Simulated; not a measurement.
# Ir3Hf, a composed functional: a self-consistent calculation at fixed positions

Program: an electronic-structure code (development build), plane waves with its own PAW datasets. The cell is disordered. It was generated, and needn't be a real material.

## Input

Lengths are in Å, energies in eV and positions fractional. Keys for the starting density, mixing and convergence are left out.

```yaml
crystal:
  lattice:
    - [4.097118, 0.481753, 0.414475]
    - [0.370462, 3.845287, -0.630536]
    - [-0.305959, -0.202772, 4.358165]
  atoms:
    - { symbol: Ir, position: [0.356074, 0.958961, 0.579839] }
    - { symbol: Ir, position: [0.635602, 0.386358, 0.894806] }
    - { symbol: Ir, position: [0.076812, 0.751204, 0.967453] }
    - { symbol: Hf, position: [0.938872, 0.453965, 0.40112] }
kpoints:
  mp_grid: { grid: [5, 5, 4], shift: [0.5, 0.0, 0.0] }
magnetization:
  spin_polarized: false
scf:
  occupations: { method: fermi_dirac }
  lower_state_search: "off"
hamiltonian:
  pseudopotentials: { kind: paw }
  xc: { exchange: r2scan, correlation: pbe }
basis:
  ecutwfc: 500
```

## Result

- Free energy: -51569.7461 eV per cell, -12892.4365 eV per atom (its zero depends on the PAW datasets)
- Energy extrapolated to zero smearing: -51569.6854 eV per cell
- Valence electrons: 77
- k-points at the start of the run: 51
- Spin: not polarised

Electrons near each atom are the smooth valence density's integral over a sphere (radii in Å: Ir 1.40, Hf 1.40). The spheres may overlap, only waves up to 11 Å⁻¹ are summed, and the values aren't ionic charges.

| Atom | Electrons |
|---|---|
| Ir 1 | 16.28 |
| Ir 2 | 16.40 |
| Ir 3 | 16.46 |
| Hf 4 | 24.41 |

Long-wave Fourier components of the smooth valence density, as its integral over the cell times exp(-iG·r), in electrons:

| h k l | d, Å | Re | Im |
|---|---|---|---|
| 0 0 1 | 4.263 | -5.49 | 4.58 |
| 1 0 0 | 4.060 | 14.1 | 1.44 |
| 0 1 0 | 3.746 | -16.3 | 1.55 |
| 0 1 -1 | 3.186 | 1.08 | -3.37 |
| 1 1 0 | 3.080 | -2.99 | -12.9 |
| 1 0 1 | 3.046 | -0.31 | -11.7 |
| 1 0 -1 | 2.844 | -8.01 | 16.7 |
| 1 1 -1 | 2.667 | 26.9 | 10.1 |
| 0 1 1 | 2.548 | -1.84 | 14.2 |
| 1 -1 0 | 2.512 | -25.4 | -21.8 |
| 1 -1 1 | 2.372 | 20.9 | -2.60 |
| 1 1 1 | 2.355 | 18.3 | 29.3 |
| 0 0 2 | 2.132 | 15.0 | 15.4 |
| 0 1 -2 | 2.059 | -7.82 | 24.7 |

This state isn't known to be the ground state.
